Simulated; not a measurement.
# Se4Nb2Na2, PBEsol: a self-consistent calculation at fixed positions

Program: an electronic-structure code (development build), plane waves with its own PAW datasets. The cell is strained, with displaced atoms. It was generated, and needn't be a real material.

## Input

Lengths are in Å, energies in eV and positions fractional. Keys for the starting density, mixing and convergence are left out.

```yaml
crystal:
  lattice:
    - [1.871695, 3.065961, -0.087309]
    - [-1.782843, 3.014663, -0.141607]
    - [0.240026, -0.584248, 15.674956]
  atoms:
    - { symbol: Se, position: [0.339981, 0.324196, 0.143419] }
    - { symbol: Se, position: [0.657144, 0.688745, 0.637357] }
    - { symbol: Se, position: [0.326883, 0.336947, 0.356076] }
    - { symbol: Se, position: [0.65919, 0.681771, 0.860994] }
    - { symbol: Nb, position: [0.000828, 0.005056, 0.248871] }
    - { symbol: Nb, position: [0.001846, 0.001789, 0.747361] }
    - { symbol: Na, position: [0.00382, 0.011082, 0.998987] }
    - { symbol: Na, position: [0.005284, 0.991684, 0.499777] }
kpoints:
  mp_grid: { grid: [6, 6, 2], shift: [0.5, 0.5, 0.5] }
magnetization:
  spin_polarized: false
scf:
  occupations: { method: cold, width: 0.0279 }
  lower_state_search: "off"
hamiltonian:
  pseudopotentials: { kind: paw }
  xc: pbesol
basis:
  ecutwfc: 420
```

## Result

- Free energy: -33647.1857 eV per cell, -4205.8982 eV per atom (its zero depends on the PAW datasets)
- Energy extrapolated to zero smearing: -33647.1857 eV per cell
- Valence electrons: 108
- k-points at the start of the run: 36
- Spin: not polarised

Electrons near each atom are the smooth valence density's integral over a sphere (radii in Å: Se 1.40, Nb 1.40, Na 1.40). The spheres may overlap, only waves up to 11 Å⁻¹ are summed, and the values aren't ionic charges.

| Atom | Electrons |
|---|---|
| Se 1 | 15.15 |
| Se 2 | 15.13 |
| Se 3 | 15.15 |
| Se 4 | 15.08 |
| Nb 5 | 11.29 |
| Nb 6 | 11.18 |
| Na 7 | 8.27 |
| Na 8 | 8.27 |

Long-wave Fourier components of the smooth valence density, as its integral over the cell times exp(-iG·r), in electrons:

| h k l | d, Å | Re | Im |
|---|---|---|---|
| 0 0 1 | 15.636 | -0.20 | -0.65 |
| 0 0 2 | 7.818 | -18.4 | -0.49 |
| 0 0 3 | 5.212 | 0.12 | 2.68 |
| 0 0 4 | 3.909 | -14.7 | 0.40 |
| 1 0 0 | 3.172 | 4.30 | -1.13 |
| 0 0 5 | 3.127 | 0.02 | 1.22 |
| 1 0 -1 | 3.115 | 28.9 | 0.82 |
| 1 0 1 | 3.101 | -29.7 | -0.22 |
| 0 1 0 | 3.088 | 7.79 | 0.56 |
| 0 1 -1 | 3.067 | 30.9 | -3.07 |
| 1 1 0 | 3.033 | 3.49 | -0.34 |
| 1 1 -1 | 3.020 | -28.4 | -0.37 |
| 0 1 1 | 2.992 | -30.0 | 0.41 |
| 1 0 -2 | 2.951 | 4.05 | 0.42 |

This state isn't known to be the ground state.
